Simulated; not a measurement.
# MnBi2Te4, PBE: a self-consistent calculation at fixed positions

Program: an electronic-structure code (development build), plane waves with its own PAW datasets. The cell is strained, with displaced atoms. It was generated, and needn't be a real material.

## Input

Lengths are in Å, energies in eV and positions fractional. Keys for the starting density, mixing and convergence are left out.

```yaml
crystal:
  lattice:
    - [2.208645, 3.818046, 0.025118]
    - [-2.11437, 3.763616, -0.056389]
    - [0.225052, -2.584033, 13.477234]
  atoms:
    - { symbol: Mn, position: [0.971013, 0.015224, 0.989961] }
    - { symbol: Bi, position: [0.407076, 0.423961, 0.259644] }
    - { symbol: Bi, position: [0.596878, 0.556746, 0.734746] }
    - { symbol: Te, position: [0.122151, 0.137388, 0.410071] }
    - { symbol: Te, position: [0.873905, 0.850716, 0.594256] }
    - { symbol: Te, position: [0.313307, 0.288568, 0.885929] }
    - { symbol: Te, position: [0.695342, 0.708123, 0.123448] }
kpoints:
  mp_grid: { grid: [5, 5, 2], shift: [0.0, 0.0, 0.5] }
magnetization:
  spin_polarized: false
scf:
  occupations: { method: fermi_dirac }
  lower_state_search: "off"
hamiltonian:
  pseudopotentials: { kind: paw }
  xc: pbe
basis:
  ecutwfc: 420
```

## Result

- Free energy: -56610.2421 eV per cell, -8087.1774 eV per atom (its zero depends on the PAW datasets)
- Energy extrapolated to zero smearing: -56610.0779 eV per cell
- Valence electrons: 109
- k-points at the start of the run: 25
- Spin: not polarised

Electrons near each atom are the smooth valence density's integral over a sphere (radii in Å: Mn 1.40, Bi 1.40, Te 1.40). The spheres may overlap, only waves up to 11 Å⁻¹ are summed, and the values aren't ionic charges.

| Atom | Electrons |
|---|---|
| Mn 1 | 13.98 |
| Bi 2 | 12.67 |
| Bi 3 | 12.67 |
| Te 4 | 13.99 |
| Te 5 | 13.99 |
| Te 6 | 14.07 |
| Te 7 | 14.07 |

Long-wave Fourier components of the smooth valence density, as its integral over the cell times exp(-iG·r), in electrons:

| h k l | d, Å | Re | Im |
|---|---|---|---|
| 0 0 1 | 13.459 | 9.18 | 0.56 |
| 0 0 2 | 6.730 | 1.89 | 0.45 |
| 0 0 3 | 4.486 | 6.26 | 3.77 |
| 1 0 0 | 3.788 | 3.29 | 2.75 |
| 1 1 -1 | 3.776 | 4.25 | 0.59 |
| 1 1 0 | 3.719 | 1.34 | 1.68 |
| 1 0 -1 | 3.710 | -1.02 | 0.88 |
| 0 1 0 | 3.685 | 2.36 | -1.71 |
| 0 1 -1 | 3.676 | 0.00 | -2.29 |
| 1 0 1 | 3.586 | -11.3 | 2.33 |
| 1 1 -2 | 3.559 | -5.07 | -1.66 |
| 0 1 1 | 3.443 | -4.69 | -1.47 |
| 0 1 -2 | 3.422 | -4.40 | -4.18 |
| 1 1 1 | 3.419 | -4.77 | 3.26 |

This state isn't known to be the ground state.
